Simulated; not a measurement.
# Ba4Sb4Zn2, r2SCAN: a self-consistent calculation at fixed positions

Program: an electronic-structure code (development build), plane waves with its own PAW datasets. The cell is a slab in vacuum. It was generated, and needn't be a real material.

## Input

Lengths are in Å, energies in eV and positions fractional. Keys for the starting density, mixing and convergence are left out.

```yaml
crystal:
  lattice:
    - [8.584949, 0.0, 0.0]
    - [-2.831818, 6.351974, 0.0]
    - [0.0, 0.0, 23.12172006]
  atoms:
    - { symbol: Ba, position: [0.542256, 0.285258, 0.48516343] }
    - { symbol: Ba, position: [0.165769, 0.609398, 0.45664818] }
    - { symbol: Ba, position: [0.716114, 0.882816, 0.36761971] }
    - { symbol: Ba, position: [0.018487, 0.0352, 0.57070424] }
    - { symbol: Sb, position: [0.177728, 0.067605, 0.41567593] }
    - { symbol: Sb, position: [0.570584, 0.786205, 0.51501268] }
    - { symbol: Sb, position: [0.910255, 0.426068, 0.57948183] }
    - { symbol: Sb, position: [0.399589, 0.23872, 0.63238029] }
    - { symbol: Zn, position: [0.644801, 0.583862, 0.6012423] }
    - { symbol: Zn, position: [0.672764, 0.075245, 0.60861512] }
kpoints:
  mp_grid: { grid: [3, 3, 1], shift: [0.5, 0.5, 0.0] }
magnetization:
  spin_polarized: false
scf:
  occupations: { method: cold, width: 0.1313 }
  lower_state_search: "off"
hamiltonian:
  pseudopotentials: { kind: paw }
  xc: r2scan
efield:
  axis: 3
  dipole_correction: true
  amplitude: -0.208
basis:
  ecutwfc: 500
```

## Result

- Free energy: -56509.0816 eV per cell, -5650.9082 eV per atom (its zero depends on the PAW datasets)
- Energy extrapolated to zero smearing: -56509.0916 eV per cell
- Valence electrons: 124
- k-points at the start of the run: 5
- Spin: not polarised

Electrons near each atom are the smooth valence density's integral over a sphere (radii in Å: Ba 1.40, Sb 1.40, Zn 1.40). The spheres may overlap, only waves up to 11 Å⁻¹ are summed, and the values aren't ionic charges.

| Atom | Electrons |
|---|---|
| Ba 1 | 7.38 |
| Ba 2 | 7.34 |
| Ba 3 | 7.28 |
| Ba 4 | 7.36 |
| Sb 5 | 13.10 |
| Sb 6 | 13.18 |
| Sb 7 | 13.18 |
| Sb 8 | 13.10 |
| Zn 9 | 11.14 |
| Zn 10 | 11.07 |

Long-wave Fourier components of the smooth valence density, as its integral over the cell times exp(-iG·r), in electrons:

| h k l | d, Å | Re | Im |
|---|---|---|---|
| 0 0 1 | 23.122 | -104 | 20.3 |
| 0 0 2 | 11.561 | 55.3 | -30.8 |
| 1 0 0 | 7.841 | -15.3 | 13.1 |
| 0 0 3 | 7.707 | -3.19 | 27.2 |
| 1 0 1 | 7.426 | 0.14 | -20.6 |
| 1 0 -1 | 7.426 | 23.2 | -0.48 |
| 1 0 2 | 6.489 | 18.7 | 17.7 |
| 1 0 -2 | 6.489 | -26.6 | -9.11 |
| 1 -1 0 | 6.363 | 11.9 | -3.85 |
| 0 1 0 | 6.352 | 9.83 | -10.7 |
| 1 -1 1 | 6.135 | -2.17 | -1.92 |
| 1 -1 -1 | 6.135 | -14.1 | 5.03 |
| 0 1 1 | 6.125 | 6.49 | -3.33 |
| 0 1 -1 | 6.125 | -19.8 | 15.9 |

This state isn't known to be the ground state.
